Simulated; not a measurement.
# Rh4O8Mg2, a composed functional +U: a self-consistent calculation at fixed positions

Program: an electronic-structure code (development build), plane waves with its own PAW datasets. The cell is strained, with displaced atoms. It was generated, and needn't be a real material.

## Input

Lengths are in Å, energies in eV and positions fractional. Keys for the starting density, mixing and convergence are left out.

```yaml
crystal:
  lattice:
    - [0.036748, 4.031053, 4.248343]
    - [4.226834, -0.013407, 4.298499]
    - [4.23217, 4.086544, -0.018743]
  atoms:
    - { symbol: Rh, position: [0.629525, 0.633726, 0.592136] }
    - { symbol: Rh, position: [0.141832, 0.609666, 0.62744] }
    - { symbol: Rh, position: [0.600411, 0.643394, 0.143048] }
    - { symbol: Rh, position: [0.647881, 0.139496, 0.614605] }
    - { symbol: O, position: [0.374285, 0.390855, 0.400203] }
    - { symbol: O, position: [0.397039, 0.867136, 0.854619] }
    - { symbol: O, position: [0.432532, 0.36902, 0.843647] }
    - { symbol: O, position: [0.86216, 0.423151, 0.858581] }
    - { symbol: O, position: [0.854533, 0.393741, 0.366215] }
    - { symbol: O, position: [0.880144, 0.876937, 0.845764] }
    - { symbol: O, position: [0.363237, 0.849764, 0.385676] }
    - { symbol: O, position: [0.884311, 0.851408, 0.376152] }
    - { symbol: Mg, position: [0.99825, 0.987588, 0.000585] }
    - { symbol: Mg, position: [0.225928, 0.250412, 0.259899] }
kpoints:
  mp_grid: { grid: [4, 4, 4], shift: [0.0, 0.0, 0.0] }
magnetization:
  spin_polarized: false
scf:
  occupations: { method: fermi_dirac }
  lower_state_search: "off"
hamiltonian:
  pseudopotentials: { kind: paw }
  xc: { exchange: pbe, correlation: lda }
  hubbard:
    projectors: all-electron-ortho-atomic
    sites: [{ species: Rh, l: d, u: 1.78, j: 0.51 }]
basis:
  ecutwfc: 420
```

## Result

- Free energy: -34279.6449 eV per cell, -2448.5461 eV per atom (its zero depends on the PAW datasets)
- Energy extrapolated to zero smearing: -34279.6436 eV per cell
- Valence electrons: 136
- k-points at the start of the run: 36
- Spin: not polarised

Electrons near each atom are the smooth valence density's integral over a sphere (radii in Å: Rh 1.40, O 0.95, Mg 1.40). The spheres may overlap, only waves up to 11 Å⁻¹ are summed, and the values aren't ionic charges.

| Atom | Electrons |
|---|---|
| Rh 1 | 17.01 |
| Rh 2 | 17.03 |
| Rh 3 | 16.91 |
| Rh 4 | 16.95 |
| O 5 | 5.84 |
| O 6 | 5.74 |
| O 7 | 5.80 |
| O 8 | 5.74 |
| O 9 | 5.92 |
| O 10 | 5.84 |
| O 11 | 5.92 |
| O 12 | 5.78 |
| Mg 13 | 10.23 |
| Mg 14 | 9.98 |

Eigenvalues of the Hubbard occupation matrices (for one spin):

- Rh 1 4d: 0.40 0.41 0.99 0.99 0.99
- Rh 2 4d: 0.40 0.41 0.99 0.99 0.99
- Rh 3 4d: 0.41 0.41 0.99 0.99 0.99
- Rh 4 4d: 0.40 0.41 0.99 0.99 0.99

Long-wave Fourier components of the smooth valence density, as its integral over the cell times exp(-iG·r), in electrons:

| h k l | d, Å | Re | Im |
|---|---|---|---|
| 0 0 1 | 4.862 | -18.3 | 10.4 |
| 0 1 0 | 4.852 | -14.4 | 15.0 |
| 1 1 1 | 4.832 | -17.6 | -8.55 |
| 1 0 0 | 4.776 | -12.4 | 12.7 |
| 1 1 0 | 4.282 | 4.29 | -0.82 |
| 0 1 1 | 4.211 | 7.61 | 0.96 |
| 1 0 1 | 4.065 | 1.13 | -0.55 |
| 1 2 1 | 3.014 | 15.0 | 4.73 |
| 1 0 -1 | 2.991 | 14.5 | -1.16 |
| 0 1 -1 | 2.973 | 14.2 | 0.17 |
| 1 1 2 | 2.940 | 15.3 | -0.85 |
| 2 1 1 | 2.924 | 13.0 | -0.56 |
| 1 -1 0 | 2.910 | 13.8 | 2.48 |
| 1 2 0 | 2.580 | 23.4 | 17.2 |

This state isn't known to be the ground state.
